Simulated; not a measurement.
# DyRu2Si2, r2SCAN: a self-consistent calculation at fixed positions

Program: an electronic-structure code (development build), plane waves with its own PAW datasets. The cell is strained, with displaced atoms. It was generated, and needn't be a real material.

## Input

Lengths are in Å, energies in eV and positions fractional. Keys for the starting density, mixing and convergence are left out.

```yaml
crystal:
  lattice:
    - [-0.109451, 4.054686, -0.084837]
    - [4.112503, -0.109451, -0.020637]
    - [2.025005, 2.06914, -4.645111]
  atoms:
    - { symbol: Dy, position: [0.016009, 0.994716, 0.982814] }
    - { symbol: Ru, position: [0.713627, 0.213363, 0.516781] }
    - { symbol: Ru, position: [0.279621, 0.735828, 0.479874] }
    - { symbol: Si, position: [0.346486, 0.328433, 0.30921] }
    - { symbol: Si, position: [0.646443, 0.66412, 0.677344] }
kpoints:
  mp_grid: { grid: [5, 5, 4], shift: [0.5, 0.0, 0.5] }
magnetization:
  spin_polarized: true
scf:
  occupations: { method: fermi_dirac }
hamiltonian:
  pseudopotentials: { kind: paw }
  xc: r2scan
basis:
  ecutwfc: 500
```

## Result

- Free energy: -23680.0802 eV per cell, -4736.0160 eV per atom (its zero depends on the PAW datasets)
- Energy extrapolated to zero smearing: -23680.0284 eV per cell
- Valence electrons: 60
- k-points at the start of the run: 50
- Spin: collinear
- Total spin moment of the cell: about 4.9 μB

Electrons near each atom are the smooth valence density's integral over a sphere (radii in Å: Dy 1.40, Ru 1.40, Si 1.40). The spheres may overlap, only waves up to 11 Å⁻¹ are summed, and the values aren't ionic charges. The spin moments are the program's own, from other spheres that don't overlap.

| Atom | Electrons | Spin moment, μB |
|---|---|---|
| Dy 1 | 17.85 | 4.80 |
| Ru 2 | 16.08 | 0.00 |
| Ru 3 | 16.05 | 0.00 |
| Si 4 | 4.60 | 0.00 |
| Si 5 | 4.85 | 0.00 |

Long-wave Fourier components of the smooth valence density, as its integral over the cell times exp(-iG·r), in electrons:

| h k l | d, Å | Re | Im |
|---|---|---|---|
| 0 0 1 | 4.589 | -11.6 | 1.38 |
| 0 1 1 | 3.766 | 13.2 | 2.08 |
| 1 0 1 | 3.763 | 14.8 | 0.05 |
| 0 1 0 | 3.733 | 14.3 | 0.70 |
| 1 0 0 | 3.647 | 7.40 | -1.58 |
| 1 -1 0 | 2.964 | -4.50 | 1.03 |
| 1 1 1 | 2.808 | -3.97 | -2.83 |
| 1 -1 1 | 2.516 | 26.3 | -2.41 |
| 1 0 2 | 2.492 | 12.2 | 1.39 |
| 0 1 2 | 2.468 | 8.97 | 2.28 |
| 1 -1 -1 | 2.465 | 25.1 | -4.83 |
| 0 1 -1 | 2.440 | 8.73 | -1.25 |
| 1 1 2 | 2.437 | 25.2 | 4.63 |
| 1 0 -1 | 2.392 | 15.9 | -2.11 |

This state isn't known to be the ground state. An open f shell has many self-consistent states, and a run often ends in a higher one.
